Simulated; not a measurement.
# N2Nb2, a composed functional: a self-consistent calculation at fixed positions

Program: an electronic-structure code (development build), plane waves with its own PAW datasets. The cell matches entry 1539168 of the Crystallography Open Database, at 1.021 times its volume per atom.

## Input

Lengths are in Å, energies in eV and positions fractional. Keys for the starting density, mixing and convergence are left out.

```yaml
crystal:
  lattice:
    - [2.98784862, 0.0, 0.0]
    - [-1.49392431, 2.58755545, 0.0]
    - [0.0, 0.0, 5.57691461]
  atoms:
    - { symbol: "N", position: [0.0, 0.0, 0.0] }
    - { symbol: "N", position: [0.0, 0.0, 0.5] }
    - { symbol: Nb, position: [0.3333, 0.6667, 0.25] }
    - { symbol: Nb, position: [0.6666, 0.3333, 0.75] }
kpoints:
  mp_grid: { grid: [5, 5, 2], shift: [0, 0, 0] }
magnetization:
  spin_polarized: false
scf:
  occupations: { method: fermi_dirac, width: 0.0221 }
hamiltonian:
  pseudopotentials: { kind: paw }
  xc:
    exchange: hjs_pbesol
    correlation: pbesol
    exx: { coeff: 0.18, omega: 0.237 }
basis:
  ecutwfc: 420
```

## Result

The hybrid ran on the mesh above. Its free energy and density were then corrected to a 7×7×3 mesh, by adding the change that a PBEsol run showed between the two meshes.

- Free energy: -9780.8608 eV per cell, -2445.2152 eV per atom (its zero depends on the PAW datasets)
- Valence electrons: 36
- k-points at the start of the run: 18
- Spin: not polarised

Electrons near each atom are the smooth valence density's integral over a sphere (radii in Å: N 1.02, Nb 1.40). The spheres may overlap, only waves up to 11 Å⁻¹ are summed, and the values aren't ionic charges.

| Atom | Electrons |
|---|---|
| N 1 | 5.05 |
| N 2 | 5.05 |
| Nb 3 | 11.69 |
| Nb 4 | 11.69 |

Long-wave Fourier components of the smooth valence density, as its integral over the cell times exp(-iG·r), in electrons:

| h k l | d, Å | Re | Im |
|---|---|---|---|
| 0 0 2 | 2.788 | -6.17 | 0.00 |
| 0 1 0 | 2.588 | 0.28 | 0.00 |
| 1 0 0 | 2.588 | 0.28 | 0.00 |
| 1 -1 0 | 2.588 | 0.28 | 0.00 |
| 0 1 1 | 2.347 | 8.33 | 0.00 |
| 0 1 -1 | 2.347 | -8.33 | 0.00 |
| 1 0 1 | 2.347 | -8.33 | 0.00 |
| 1 0 -1 | 2.347 | 8.33 | 0.00 |
| 1 -1 1 | 2.347 | 8.33 | 0.00 |
| 1 -1 -1 | 2.347 | -8.33 | 0.00 |
| 0 1 2 | 1.897 | 7.08 | 0.00 |
| 0 1 -2 | 1.897 | 7.08 | 0.00 |
| 1 0 2 | 1.897 | 7.09 | 0.00 |
| 1 0 -2 | 1.897 | 7.09 | 0.00 |

This state isn't known to be the ground state.
